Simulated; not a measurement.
# RbScCl2, PBEsol: a self-consistent calculation at fixed positions

Program: an electronic-structure code (development build), plane waves with its own PAW datasets. The cell is a known structure type with other elements put in, at an estimated volume. It was generated, and needn't be a real material.

## Input

Lengths are in Å, energies in eV and positions fractional. Keys for the starting density, mixing and convergence are left out.

```yaml
crystal:
  lattice:
    - [1.955975, 3.387847, 0.0]
    - [-1.955975, 3.387847, 0.0]
    - [0.0, -2.258561, 7.71379]
  atoms:
    - { symbol: Rb, position: [0.0, 0.0, 0.0] }
    - { symbol: Sc, position: [0.5, 0.5, 0.5] }
    - { symbol: Cl, position: [0.22811, 0.22811, 0.68433] }
    - { symbol: Cl, position: [0.77189, 0.77189, 0.31567] }
kpoints:
  mp_grid: { grid: [5, 5, 3], shift: [0.0, 0.0, 0.5] }
magnetization:
  spin_polarized: false
scf:
  occupations: { method: fermi_dirac, width: 0.1022 }
  lower_state_search: "off"
hamiltonian:
  pseudopotentials: { kind: paw }
  xc: pbesol
basis:
  ecutwfc: 420
```

## Result

- Free energy: -7455.3805 eV per cell, -1863.8451 eV per atom (its zero depends on the PAW datasets)
- Energy extrapolated to zero smearing: -7455.3166 eV per cell
- Valence electrons: 34
- k-points at the start of the run: 24
- Spin: not polarised

Electrons near each atom are the smooth valence density's integral over a sphere (radii in Å: Rb 1.40, Sc 1.40, Cl 1.28). The spheres may overlap, only waves up to 11 Å⁻¹ are summed, and the values aren't ionic charges.

| Atom | Electrons |
|---|---|
| Rb 1 | 7.48 |
| Sc 2 | 9.58 |
| Cl 3 | 6.25 |
| Cl 4 | 6.25 |

Long-wave Fourier components of the smooth valence density, as its integral over the cell times exp(-iG·r), in electrons:

| h k l | d, Å | Re | Im |
|---|---|---|---|
| 0 0 1 | 7.714 | -7.21 | 0.00 |
| 0 0 2 | 3.857 | 6.70 | 0.00 |
| 0 1 0 | 3.352 | -1.14 | 0.00 |
| 1 1 -1 | 3.352 | -1.14 | 0.00 |
| 1 0 0 | 3.352 | -1.14 | 0.00 |
| 0 1 -1 | 3.251 | 3.87 | 0.00 |
| 1 1 0 | 3.251 | 3.88 | 0.00 |
| 1 0 -1 | 3.251 | 3.87 | 0.00 |
| 0 1 1 | 2.924 | 16.0 | 0.00 |
| 1 0 1 | 2.924 | 16.0 | 0.00 |
| 1 1 -2 | 2.924 | 16.0 | 0.00 |
| 0 1 -2 | 2.734 | 1.58 | 0.00 |
| 1 1 1 | 2.734 | 1.58 | 0.00 |
| 1 0 -2 | 2.734 | 1.58 | 0.00 |

This state isn't known to be the ground state.
